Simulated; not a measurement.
# ScHo, a composed functional: a self-consistent calculation at fixed positions

Program: an electronic-structure code (development build), plane waves with its own PAW datasets. The cell is a known structure type with other elements put in, at an estimated volume. It was generated, and needn't be a real material.

## Input

Lengths are in Å, energies in eV and positions fractional. Keys for the starting density, mixing and convergence are left out.

```yaml
crystal:
  lattice:
    - [0.0, 2.809842, 2.809842]
    - [2.809842, 0.0, 2.809842]
    - [2.809842, 2.809842, 0.0]
  atoms:
    - { symbol: Sc, position: [0.5, 0.5, 0.5] }
    - { symbol: Ho, position: [0.0, 0.0, 0.0] }
kpoints:
  mp_grid: { grid: [3, 3, 3], shift: [0, 0, 0] }
magnetization:
  spin_polarized: false
scf:
  occupations: { method: fermi_dirac, width: 0.0293 }
hamiltonian:
  pseudopotentials: { kind: paw }
  xc:
    exchange: pbe
    correlation: pbe
    exx: { coeff: 0.139, omega: 0.126 }
basis:
  ecutwfc: 420
```

## Result

The hybrid ran on the mesh above. Its free energy and density were then corrected to a 6×6×6 mesh, by adding the change that a PBE run showed between the two meshes.

- Free energy: -13448.4503 eV per cell, -6724.2251 eV per atom (its zero depends on the PAW datasets)
- Valence electrons: 32
- Spin: not polarised

Electrons near each atom are the smooth valence density's integral over a sphere (radii in Å: Sc 1.40, Ho 1.40). The spheres may overlap, only waves up to 11 Å⁻¹ are summed, and the values aren't ionic charges.

| Atom | Electrons |
|---|---|
| Sc 1 | 9.80 |
| Ho 2 | 19.23 |

Long-wave Fourier components of the smooth valence density, as its integral over the cell times exp(-iG·r), in electrons:

| h k l | d, Å | Re | Im |
|---|---|---|---|
| 0 0 1 | 3.244 | 7.54 | 0.00 |
| 0 1 0 | 3.244 | 7.56 | 0.00 |
| 1 0 0 | 3.244 | 7.56 | 0.00 |
| 1 1 1 | 3.244 | 7.54 | 0.00 |
| 0 1 1 | 2.810 | 18.8 | 0.00 |
| 1 0 1 | 2.810 | 18.7 | 0.00 |
| 1 1 0 | 2.810 | 18.8 | 0.00 |
| 0 1 -1 | 1.987 | 13.6 | 0.00 |
| 1 0 -1 | 1.987 | 13.5 | 0.00 |
| 1 1 2 | 1.987 | 13.5 | 0.00 |
| 1 2 1 | 1.987 | 13.5 | 0.00 |
| 1 -1 0 | 1.987 | 13.5 | 0.00 |
| 2 1 1 | 1.987 | 13.6 | 0.00 |
| 0 1 2 | 1.694 | 4.36 | 0.00 |

A later search on this cell and these settings reached a state 252 meV per atom lower, so the state above isn't the ground state.
